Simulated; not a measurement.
# Cd2Er4S8, PBE: a self-consistent calculation at fixed positions

Program: an electronic-structure code (development build), plane waves with its own PAW datasets. The cell is strained, with displaced atoms. It was generated, and needn't be a real material.

## Input

Lengths are in Å, energies in eV and positions fractional. Keys for the starting density, mixing and convergence are left out.

```yaml
crystal:
  lattice:
    - [0.065374, 5.58104, 5.623253]
    - [5.612302, 0.001221, 5.687406]
    - [5.543742, 5.576634, 0.069781]
  atoms:
    - { symbol: Cd, position: [0.116894, 0.116028, 0.117114] }
    - { symbol: Cd, position: [0.859031, 0.905347, 0.870147] }
    - { symbol: Er, position: [0.51642, 0.508917, 0.49603] }
    - { symbol: Er, position: [0.005118, 0.496501, 0.518463] }
    - { symbol: Er, position: [0.507573, 0.47798, 0.010788] }
    - { symbol: Er, position: [0.476989, 0.006979, 0.497174] }
    - { symbol: S, position: [0.222377, 0.277296, 0.257777] }
    - { symbol: S, position: [0.275575, 0.761701, 0.736428] }
    - { symbol: S, position: [0.247149, 0.295001, 0.710862] }
    - { symbol: S, position: [0.734144, 0.293765, 0.735243] }
    - { symbol: S, position: [0.709382, 0.27387, 0.231828] }
    - { symbol: S, position: [0.741742, 0.735871, 0.737424] }
    - { symbol: S, position: [0.276878, 0.698944, 0.240329] }
    - { symbol: S, position: [0.709748, 0.762485, 0.265618] }
kpoints:
  mp_grid: { grid: [3, 3, 3], shift: [0.0, 0.5, 0.0] }
magnetization:
  spin_polarized: false
scf:
  occupations: { method: fermi_dirac }
  lower_state_search: "off"
hamiltonian:
  pseudopotentials: { kind: paw }
  xc: pbe
basis:
  ecutwfc: 420
```

## Result

- Free energy: -72088.3888 eV per cell, -5149.1706 eV per atom (its zero depends on the PAW datasets)
- Energy extrapolated to zero smearing: -72087.2960 eV per cell
- Valence electrons: 176
- k-points at the start of the run: 14
- Spin: not polarised

Electrons near each atom are the smooth valence density's integral over a sphere (radii in Å: Cd 1.40, Er 1.40, S 1.32). The spheres may overlap, only waves up to 11 Å⁻¹ are summed, and the values aren't ionic charges.

| Atom | Electrons |
|---|---|
| Cd 1 | 18.58 |
| Cd 2 | 18.63 |
| Er 3 | 20.06 |
| Er 4 | 20.13 |
| Er 5 | 20.21 |
| Er 6 | 20.01 |
| S 7 | 5.34 |
| S 8 | 5.37 |
| S 9 | 5.43 |
| S 10 | 5.48 |
| S 11 | 5.45 |
| S 12 | 5.34 |
| S 13 | 5.38 |
| S 14 | 5.40 |

Long-wave Fourier components of the smooth valence density, as its integral over the cell times exp(-iG·r), in electrons:

| h k l | d, Å | Re | Im |
|---|---|---|---|
| 1 1 1 | 6.497 | 20.8 | 2.11 |
| 0 1 0 | 6.495 | -16.5 | -4.54 |
| 1 0 0 | 6.396 | -18.1 | 1.20 |
| 0 0 1 | 6.389 | -15.8 | 0.98 |
| 1 1 0 | 5.619 | 3.18 | -3.99 |
| 1 0 1 | 5.578 | -0.89 | 8.30 |
| 0 1 1 | 5.544 | 4.21 | -3.08 |
| 1 2 1 | 3.995 | -31.2 | 0.38 |
| 2 1 1 | 3.961 | -31.4 | -13.8 |
| 0 1 -1 | 3.957 | 31.5 | -4.54 |
| 1 -1 0 | 3.933 | 30.8 | 1.00 |
| 1 1 2 | 3.931 | -30.0 | -4.14 |
| 1 0 -1 | 3.900 | 30.9 | -0.82 |
| 2 2 1 | 3.405 | -49.7 | 3.47 |

This state isn't known to be the ground state.
